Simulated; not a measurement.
# Li4Zn4, r2SCAN: a self-consistent calculation at fixed positions

Program: an electronic-structure code (development build), plane waves with its own PAW datasets. The cell is a known structure type with other elements put in, at an estimated volume. It was generated, and needn't be a real material.

## Input

Lengths are in Å, energies in eV and positions fractional. Keys for the starting density, mixing and convergence are left out.

```yaml
crystal:
  lattice:
    - [2.947616, 4.423474, 0.0]
    - [2.947616, -4.423474, 0.0]
    - [0.0, 0.0, -4.271788]
  atoms:
    - { symbol: Li, position: [0.368, 0.632, 0.75] }
    - { symbol: Li, position: [0.632, 0.368, 0.25] }
    - { symbol: Zn, position: [0.3, 0.124, 0.75] }
    - { symbol: Zn, position: [0.7, 0.876, 0.25] }
    - { symbol: Zn, position: [0.124, 0.3, 0.25] }
    - { symbol: Zn, position: [0.876, 0.7, 0.75] }
    - { symbol: Li, position: [0.814, 0.186, 0.75] }
    - { symbol: Li, position: [0.186, 0.814, 0.25] }
kpoints:
  mp_grid: { grid: [4, 4, 4], shift: [0.0, 0.0, 0.0] }
magnetization:
  spin_polarized: false
scf:
  occupations: { method: fermi_dirac }
  lower_state_search: "off"
hamiltonian:
  pseudopotentials: { kind: paw }
  xc: r2scan
basis:
  ecutwfc: 500
```

## Result

- Free energy: -14124.1140 eV per cell, -1765.5143 eV per atom (its zero depends on the PAW datasets)
- Energy extrapolated to zero smearing: -14124.0634 eV per cell
- Valence electrons: 60
- k-points at the start of the run: 21
- Spin: not polarised

Electrons near each atom are the smooth valence density's integral over a sphere (radii in Å: Li 1.40, Zn 1.40). The spheres may overlap, only waves up to 11 Å⁻¹ are summed, and the values aren't ionic charges.

| Atom | Electrons |
|---|---|
| Li 1 | 2.90 |
| Li 2 | 2.90 |
| Zn 3 | 11.33 |
| Zn 4 | 11.33 |
| Zn 5 | 11.33 |
| Zn 6 | 11.33 |
| Li 7 | 2.98 |
| Li 8 | 2.98 |

Long-wave Fourier components of the smooth valence density, as its integral over the cell times exp(-iG·r), in electrons:

| h k l | d, Å | Re | Im |
|---|---|---|---|
| 0 1 0 | 4.906 | 6.92 | 0.00 |
| 1 0 0 | 4.906 | 6.92 | 0.00 |
| 1 -1 0 | 4.423 | 14.4 | 0.00 |
| 0 1 1 | 3.222 | -3.69 | 0.00 |
| 0 1 -1 | 3.222 | 3.69 | 0.00 |
| 1 0 1 | 3.222 | 3.69 | 0.00 |
| 1 0 -1 | 3.222 | -3.69 | 0.00 |
| 1 -1 1 | 3.073 | 24.1 | 0.00 |
| 1 -1 -1 | 3.073 | -24.1 | 0.00 |
| 1 1 0 | 2.948 | -22.3 | 0.00 |
| 1 -2 0 | 2.637 | -1.22 | 0.00 |
| 2 -1 0 | 2.637 | -1.22 | 0.00 |
| 0 2 0 | 2.453 | -14.4 | 0.00 |
| 2 0 0 | 2.453 | -14.4 | 0.00 |

This state isn't known to be the ground state.
